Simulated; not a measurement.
# C2Hf2, PBE: a self-consistent calculation at fixed positions

Program: an electronic-structure code (development build), plane waves with its own PAW datasets. The cell is strained, with displaced atoms. It was generated, and needn't be a real material.

## Input

Lengths are in Å, energies in eV and positions fractional. Keys for the starting density, mixing and convergence are left out.

```yaml
crystal:
  lattice:
    - [-2.394923, -0.000685, 2.393317]
    - [2.395333, 0.000495, 2.393726]
    - [0.00118, 4.790055, -0.00019]
  atoms:
    - { symbol: C, position: [0.977852, 0.056801, 0.994169] }
    - { symbol: C, position: [0.563161, 0.511135, 0.426124] }
    - { symbol: Hf, position: [0.030826, 0.857014, 0.479261] }
    - { symbol: Hf, position: [0.395631, 0.509381, 0.050152] }
kpoints:
  mp_grid: { grid: [5, 5, 4], shift: [0.0, 0.0, 0.0] }
magnetization:
  spin_polarized: false
scf:
  occupations: { method: fermi_dirac }
  lower_state_search: "off"
hamiltonian:
  pseudopotentials: { kind: paw }
  xc: pbe
basis:
  ecutwfc: 420
```

## Result

- Free energy: -31944.1273 eV per cell, -7986.0318 eV per atom (its zero depends on the PAW datasets)
- Energy extrapolated to zero smearing: -31944.1238 eV per cell
- Valence electrons: 60
- k-points at the start of the run: 51
- Spin: not polarised

Electrons near each atom are the smooth valence density's integral over a sphere (radii in Å: C 1.06, Hf 1.40). The spheres may overlap, only waves up to 11 Å⁻¹ are summed, and the values aren't ionic charges.

| Atom | Electrons |
|---|---|
| C 1 | 3.78 |
| C 2 | 4.21 |
| Hf 3 | 24.36 |
| Hf 4 | 24.63 |

Long-wave Fourier components of the smooth valence density, as its integral over the cell times exp(-iG·r), in electrons:

| h k l | d, Å | Re | Im |
|---|---|---|---|
| 0 0 1 | 4.790 | -0.46 | -11.0 |
| 0 1 0 | 3.386 | -7.26 | 15.0 |
| 1 0 0 | 3.386 | 3.63 | -13.6 |
| 0 1 1 | 2.765 | -19.5 | -7.93 |
| 1 0 -1 | 2.765 | -21.1 | -9.93 |
| 0 1 -1 | 2.765 | -23.8 | -17.7 |
| 1 0 1 | 2.764 | -27.5 | -3.92 |
| 1 -1 0 | 2.395 | 21.2 | -3.13 |
| 0 0 2 | 2.395 | 28.8 | -3.19 |
| 1 1 0 | 2.393 | 26.6 | 16.3 |
| 1 -1 -1 | 2.143 | 2.45 | 25.3 |
| 1 -1 1 | 2.142 | 4.34 | 16.3 |
| 1 1 -1 | 2.141 | -2.47 | 4.16 |
| 1 1 1 | 2.141 | 3.65 | -6.36 |

This state isn't known to be the ground state.
